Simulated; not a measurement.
# KMgF3, a composed functional: a self-consistent calculation at fixed positions

Program: an electronic-structure code (development build), plane waves with its own PAW datasets. The cell is a known structure type with other elements put in, at an estimated volume, with no exact symmetry. It was generated, and needn't be a real material.

## Input

Lengths are in Å, energies in eV and positions fractional. Keys for the starting density, mixing and convergence are left out.

```yaml
crystal:
  lattice:
    - [4.00108808, 0.00014177, -0.00383384]
    - [0.00014177, 4.00171147, -0.00051983]
    - [-0.00383384, -0.00051983, 3.99349278]
  atoms:
    - { symbol: K, position: [0.503632, 0.453132, 0.530447] }
    - { symbol: Mg, position: [0.99498, 0.94457, 0.967113] }
    - { symbol: F, position: [0.458793, 0.995879, 0.017265] }
    - { symbol: F, position: [0.97523, 0.461898, 0.990063] }
    - { symbol: F, position: [0.981873, 0.988234, 0.5096] }
kpoints:
  mp_grid: { grid: [5, 5, 5], shift: [0.0, 0.0, 0.0] }
magnetization:
  spin_polarized: false
scf:
  occupations: { method: cold, width: 0.0911 }
  lower_state_search: "off"
hamiltonian:
  pseudopotentials: { kind: paw }
  xc: { exchange: { rpw86: 0.47, rpbe: 0.53 }, correlation: lyp }
basis:
  ecutwfc: 420
```

## Result

- Free energy: -5929.8544 eV per cell, -1185.9709 eV per atom (its zero depends on the PAW datasets)
- Energy extrapolated to zero smearing: -5929.8544 eV per cell
- Valence electrons: 40
- k-points at the start of the run: 63
- Spin: not polarised

Electrons near each atom are the smooth valence density's integral over a sphere (radii in Å: K 1.40, Mg 1.40, F 0.96). The spheres may overlap, only waves up to 11 Å⁻¹ are summed, and the values aren't ionic charges.

| Atom | Electrons |
|---|---|
| K 1 | 7.87 |
| Mg 2 | 10.07 |
| F 3 | 6.76 |
| F 4 | 6.76 |
| F 5 | 6.77 |

Long-wave Fourier components of the smooth valence density, as its integral over the cell times exp(-iG·r), in electrons:

| h k l | d, Å | Re | Im |
|---|---|---|---|
| 0 1 0 | 4.002 | 7.78 | 0.00 |
| 1 0 0 | 4.001 | 7.91 | 0.45 |
| 0 0 1 | 3.994 | 7.73 | 2.90 |
| 1 1 0 | 2.829 | 6.18 | 1.26 |
| 1 -1 0 | 2.829 | 5.89 | -4.25 |
| 1 0 -1 | 2.829 | 6.56 | -2.81 |
| 0 1 -1 | 2.827 | 5.77 | 2.25 |
| 0 1 1 | 2.826 | 5.47 | 2.04 |
| 1 0 1 | 2.824 | 5.94 | 0.69 |
| 1 1 -1 | 2.310 | -10.3 | -5.05 |
| 1 -1 -1 | 2.310 | -11.9 | -4.06 |
| 1 -1 1 | 2.307 | -10.9 | 0.74 |
| 1 1 1 | 2.307 | -11.8 | -0.26 |
| 0 2 0 | 2.001 | 18.5 | 8.01 |

This state isn't known to be the ground state.
